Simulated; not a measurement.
# Hg4Cl4, r2SCAN: a self-consistent calculation at fixed positions

Program: an electronic-structure code (development build), plane waves with its own PAW datasets. The cell is strained, with displaced atoms. It was generated, and needn't be a real material.

## Input

Lengths are in Å, energies in eV and positions fractional. Keys for the starting density, mixing and convergence are left out.

```yaml
crystal:
  lattice:
    - [-2.186322, 6.5477, 5.345063]
    - [4.414022, 0.038743, -0.030724]
    - [2.263808, 2.29213, -5.448174]
  atoms:
    - { symbol: Hg, position: [0.046401, 0.119771, 0.874095] }
    - { symbol: Hg, position: [0.600614, 0.113682, 0.304201] }
    - { symbol: Hg, position: [0.419713, 0.841769, 0.706314] }
    - { symbol: Hg, position: [0.920249, 0.874677, 0.141684] }
    - { symbol: Cl, position: [0.164833, 0.417341, 0.475789] }
    - { symbol: Cl, position: [0.649919, 0.4076, 0.957721] }
    - { symbol: Cl, position: [0.289567, 0.605476, 0.005726] }
    - { symbol: Cl, position: [0.837534, 0.711981, 0.572473] }
kpoints:
  mp_grid: { grid: [3, 5, 3], shift: [0.5, 0.0, 0.5] }
magnetization:
  spin_polarized: false
scf:
  occupations: { method: fermi_dirac }
  lower_state_search: "off"
hamiltonian:
  pseudopotentials: { kind: paw }
  xc: r2scan
basis:
  ecutwfc: 500
```

## Result

- Free energy: -59646.7961 eV per cell, -7455.8495 eV per atom (its zero depends on the PAW datasets)
- Energy extrapolated to zero smearing: -59646.7960 eV per cell
- Valence electrons: 108
- k-points at the start of the run: 23
- Spin: not polarised

Electrons near each atom are the smooth valence density's integral over a sphere (radii in Å: Hg 1.40, Cl 1.28). The spheres may overlap, only waves up to 11 Å⁻¹ are summed, and the values aren't ionic charges.

| Atom | Electrons |
|---|---|
| Hg 1 | 18.89 |
| Hg 2 | 18.60 |
| Hg 3 | 18.53 |
| Hg 4 | 18.90 |
| Cl 5 | 6.16 |
| Cl 6 | 6.33 |
| Cl 7 | 6.27 |
| Cl 8 | 6.18 |

Long-wave Fourier components of the smooth valence density, as the integral over the cell of the density times exp(-iG·r), in electrons:

| h k l | d, Å | Re | Im |
|---|---|---|---|
| 1 0 0 | 8.115 | 4.06 | 4.43 |
| 0 0 1 | 5.650 | 12.7 | 2.21 |
| 1 0 -1 | 5.406 | -3.37 | 1.38 |
| 1 0 1 | 4.124 | 38.6 | -1.19 |
| 1 -1 -1 | 4.105 | 35.5 | -2.71 |
| 0 1 0 | 4.067 | 28.5 | 5.76 |
| 2 0 0 | 4.057 | 23.4 | 0.62 |
| 0 1 1 | 3.926 | -1.59 | -6.00 |
| 1 -1 0 | 3.857 | 1.13 | 9.11 |
| 2 0 -1 | 3.849 | 19.8 | -3.30 |
| 1 1 0 | 3.449 | 6.38 | 5.51 |
| 2 -1 -1 | 3.447 | 17.5 | 2.71 |
| 1 1 1 | 3.150 | 63.2 | 0.75 |
| 2 -1 0 | 3.096 | 62.1 | 4.05 |

This state isn't known to be the ground state.
